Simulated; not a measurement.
# K4Ge2As3, PBE: a self-consistent calculation at fixed positions

Program: an electronic-structure code (development build), plane waves with its own PAW datasets. The cell is a crystal's, with a point defect. It was generated, and needn't be a real material.

## Input

Lengths are in Å, energies in eV and positions fractional. Keys for the starting density, mixing and convergence are left out.

```yaml
crystal:
  lattice:
    - [0.023229, -0.02665, 6.756303]
    - [6.880553, -3.619694, 3.41603]
    - [6.762978, 3.441257, -3.368877]
  atoms:
    - { symbol: K, position: [0.319653, 0.024097, 0.683327] }
    - { symbol: K, position: [0.657164, 0.988323, 0.300886] }
    - { symbol: K, position: [0.173454, 0.687928, 0.034565] }
    - { symbol: K, position: [0.84629, 0.304385, 0.994625] }
    - { symbol: Ge, position: [0.234123, 0.529194, 0.482422] }
    - { symbol: Ge, position: [0.755675, 0.499364, 0.505362] }
    - { symbol: As, position: [0.660892, 0.233747, 0.551992] }
    - { symbol: As, position: [0.176518, 0.438453, 0.768032] }
    - { symbol: As, position: [0.806019, 0.567612, 0.238461] }
kpoints:
  mp_grid: { grid: [4, 3, 3], shift: [0.5, 0.5, 0.5] }
magnetization:
  spin_polarized: false
scf:
  occupations: { method: fermi_dirac }
  lower_state_search: "off"
hamiltonian:
  pseudopotentials: { kind: paw }
  xc: pbe
basis:
  ecutwfc: 420
```

## Result

- Free energy: -29311.8867 eV per cell, -3256.8763 eV per atom (its zero depends on the PAW datasets)
- Energy extrapolated to zero smearing: -29311.8138 eV per cell
- Valence electrons: 109
- k-points at the start of the run: 18
- Spin: not polarised

Electrons near each atom are the smooth valence density's integral over a sphere (radii in Å: K 1.40, Ge 1.40, As 1.40). The spheres may overlap, only waves up to 11 Å⁻¹ are summed, and the values aren't ionic charges.

| Atom | Electrons |
|---|---|
| K 1 | 7.82 |
| K 2 | 7.83 |
| K 3 | 7.83 |
| K 4 | 7.81 |
| Ge 5 | 12.82 |
| Ge 6 | 12.99 |
| As 7 | 13.99 |
| As 8 | 14.06 |
| As 9 | 14.12 |

Long-wave Fourier components of the smooth valence density, as its integral over the cell times exp(-iG·r), in electrons:

| h k l | d, Å | Re | Im |
|---|---|---|---|
| 0 1 1 | 6.820 | 29.7 | 12.1 |
| 0 1 0 | 6.319 | -39.3 | -11.5 |
| 0 0 1 | 6.184 | -26.1 | 1.73 |
| 1 1 0 | 6.070 | -7.81 | 7.10 |
| 1 0 -1 | 6.038 | -13.4 | -10.4 |
| 1 1 -1 | 4.891 | 5.80 | -9.08 |
| 1 0 0 | 4.853 | 5.21 | 10.5 |
| 1 2 0 | 4.019 | 7.60 | -7.43 |
| 1 -1 -1 | 3.979 | 13.1 | 9.98 |
| 1 0 -2 | 3.932 | -5.68 | 3.59 |
| 1 1 1 | 3.929 | -7.42 | -4.30 |
| 0 2 1 | 3.865 | -36.5 | 3.23 |
| 1 2 1 | 3.784 | 6.53 | 11.9 |
| 0 1 2 | 3.773 | -16.1 | -11.1 |

This state isn't known to be the ground state.
